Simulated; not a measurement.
# Ge4O4Sr11Y, r2SCAN: a self-consistent calculation at fixed positions

Program: an electronic-structure code (development build), plane waves with its own PAW datasets. The cell is a crystal's, with a point defect. It was generated, and needn't be a real material.

## Input

Lengths are in Å, energies in eV and positions fractional. Keys for the starting density, mixing and convergence are left out.

```yaml
crystal:
  lattice:
    - [4.821415, -0.020638, -4.799347]
    - [-0.042628, 9.767273, -0.001353]
    - [4.685119, -0.02199, 4.663051]
  atoms:
    - { symbol: Ge, position: [0.025067, 0.999723, 0.038648] }
    - { symbol: Ge, position: [0.028381, 0.50663, 0.962119] }
    - { symbol: Ge, position: [0.490647, 0.030594, 0.48289] }
    - { symbol: Ge, position: [0.47744, 0.508455, 0.504131] }
    - { symbol: O, position: [0.984056, 0.25957, 0.445994] }
    - { symbol: O, position: [0.987716, 0.741333, 0.502684] }
    - { symbol: O, position: [0.529844, 0.258259, 0.998208] }
    - { symbol: O, position: [0.474852, 0.756105, 0.023214] }
    - { symbol: Sr, position: [0.227822, 0.260207, 0.750841] }
    - { symbol: Sr, position: [0.227919, 0.728463, 0.722821] }
    - { symbol: Sr, position: [0.752583, 0.228099, 0.237959] }
    - { symbol: Sr, position: [0.733831, 0.738966, 0.216442] }
    - { symbol: Sr, position: [0.048361, 0.019178, 0.496693] }
    - { symbol: Sr, position: [0.998319, 0.483499, 0.501359] }
    - { symbol: Sr, position: [0.551617, 0.016148, 0.974793] }
    - { symbol: "Y", position: [0.511902, 0.480545, 0.985281] }
    - { symbol: Sr, position: [0.233449, 0.254335, 0.196826] }
    - { symbol: Sr, position: [0.236814, 0.764947, 0.201765] }
    - { symbol: Sr, position: [0.775092, 0.251292, 0.787977] }
    - { symbol: Sr, position: [0.71799, 0.718503, 0.760705] }
kpoints:
  mp_grid: { grid: [3, 2, 3], shift: [0.5, 0.0, 0.5] }
magnetization:
  spin_polarized: false
scf:
  occupations: { method: fermi_dirac }
  lower_state_search: "off"
hamiltonian:
  pseudopotentials: { kind: paw }
  xc: r2scan
basis:
  ecutwfc: 500
```

## Result

- Free energy: -62464.8979 eV per cell, -3123.2449 eV per atom (its zero depends on the PAW datasets)
- Energy extrapolated to zero smearing: -62464.8214 eV per cell
- Valence electrons: 201
- k-points at the start of the run: 10
- Spin: not polarised

Electrons near each atom are the smooth valence density's integral over a sphere (radii in Å: Ge 1.40, O 0.95, Sr 1.40, Y 1.40). The spheres may overlap, only waves up to 11 Å⁻¹ are summed, and the values aren't ionic charges.

| Atom | Electrons |
|---|---|
| Ge 1 | 13.05 |
| Ge 2 | 13.04 |
| Ge 3 | 12.92 |
| Ge 4 | 12.92 |
| O 5 | 5.83 |
| O 6 | 5.72 |
| O 7 | 5.87 |
| O 8 | 5.84 |
| Sr 9 | 8.21 |
| Sr 10 | 8.29 |
| Sr 11 | 8.46 |
| Sr 12 | 8.23 |
| Sr 13 | 8.18 |
| Sr 14 | 8.26 |
| Sr 15 | 8.19 |
| Y 16 | 8.99 |
| Sr 17 | 8.27 |
| Sr 18 | 8.44 |
| Sr 19 | 8.32 |
| Sr 20 | 8.21 |

Long-wave Fourier components of the smooth valence density, as its integral over the cell times exp(-iG·r), in electrons:

| h k l | d, Å | Re | Im |
|---|---|---|---|
| 0 1 0 | 9.767 | -4.32 | -5.64 |
| 1 0 0 | 6.803 | 1.97 | -4.94 |
| 0 0 1 | 6.610 | 8.84 | -1.10 |
| 1 -1 0 | 5.598 | -1.79 | 1.93 |
| 1 1 0 | 5.566 | 2.96 | -0.77 |
| 0 1 -1 | 5.491 | 1.37 | 11.3 |
| 0 1 1 | 5.458 | -1.15 | -11.5 |
| 0 2 0 | 4.883 | -1.05 | -10.3 |
| 1 0 1 | 4.752 | -1.30 | 2.32 |
| 1 0 -1 | 4.730 | -2.04 | 4.28 |
| 1 -1 1 | 4.288 | 0.86 | -2.19 |
| 1 1 1 | 4.258 | 0.72 | -1.84 |
| 1 1 -1 | 4.258 | 6.03 | 7.82 |
| 1 -1 -1 | 4.256 | 0.70 | 5.36 |

This state isn't known to be the ground state.
